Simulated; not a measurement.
# Na3Sb, PBE: a self-consistent calculation at fixed positions

Program: an electronic-structure code (development build), plane waves with its own PAW datasets. The cell is a known structure type with other elements put in, then strained and with its atoms displaced. It was generated, and needn't be a real material.

## Input

Lengths are in Å, energies in eV and positions fractional. Keys for the starting density, mixing and convergence are left out.

```yaml
crystal:
  lattice:
    - [0.004365, 3.800878, 3.800625]
    - [3.811491, 0.001601, 3.803388]
    - [3.806181, 3.798332, 0.006911]
  atoms:
    - { symbol: Na, position: [0.501846, 0.502284, 0.493676] }
    - { symbol: Na, position: [0.238639, 0.258806, 0.241651] }
    - { symbol: Na, position: [0.744641, 0.749821, 0.754985] }
    - { symbol: Sb, position: [0.996738, 0.004915, 0.984548] }
kpoints:
  mp_grid: { grid: [4, 4, 4], shift: [0.0, 0.5, 0.0] }
magnetization:
  spin_polarized: false
scf:
  occupations: { method: fermi_dirac }
  lower_state_search: "off"
hamiltonian:
  pseudopotentials: { kind: paw }
  xc: pbe
basis:
  ecutwfc: 420
```

## Result

- Free energy: -10945.4121 eV per cell, -2736.3530 eV per atom (its zero depends on the PAW datasets)
- Energy extrapolated to zero smearing: -10945.4115 eV per cell
- Valence electrons: 42
- k-points at the start of the run: 32
- Spin: not polarised

Electrons near each atom are the smooth valence density's integral over a sphere (radii in Å: Na 1.40, Sb 1.40). The spheres may overlap, only waves up to 11 Å⁻¹ are summed, and the values aren't ionic charges.

| Atom | Electrons |
|---|---|
| Na 1 | 8.20 |
| Na 2 | 8.27 |
| Na 3 | 8.27 |
| Sb 4 | 13.09 |

Long-wave Fourier components of the smooth valence density, as its integral over the cell times exp(-iG·r), in electrons:

| h k l | d, Å | Re | Im |
|---|---|---|---|
| 1 1 1 | 4.394 | 3.56 | 0.89 |
| 0 1 0 | 4.392 | 3.65 | -0.24 |
| 1 0 0 | 4.388 | 4.36 | 0.34 |
| 0 0 1 | 4.384 | 4.66 | 0.83 |
| 0 1 1 | 3.807 | 3.33 | 1.12 |
| 1 0 1 | 3.799 | 3.32 | 0.54 |
| 1 1 0 | 3.799 | 3.34 | -0.67 |
| 1 2 1 | 2.692 | 26.9 | 0.55 |
| 1 -1 0 | 2.689 | 26.9 | 1.43 |
| 1 1 2 | 2.689 | 26.7 | 2.38 |
| 2 1 1 | 2.688 | 26.8 | 1.98 |
| 1 0 -1 | 2.685 | 26.9 | -0.40 |
| 0 1 -1 | 2.685 | 26.8 | -1.83 |
| 1 2 2 | 2.296 | 1.36 | 0.81 |

This state isn't known to be the ground state.
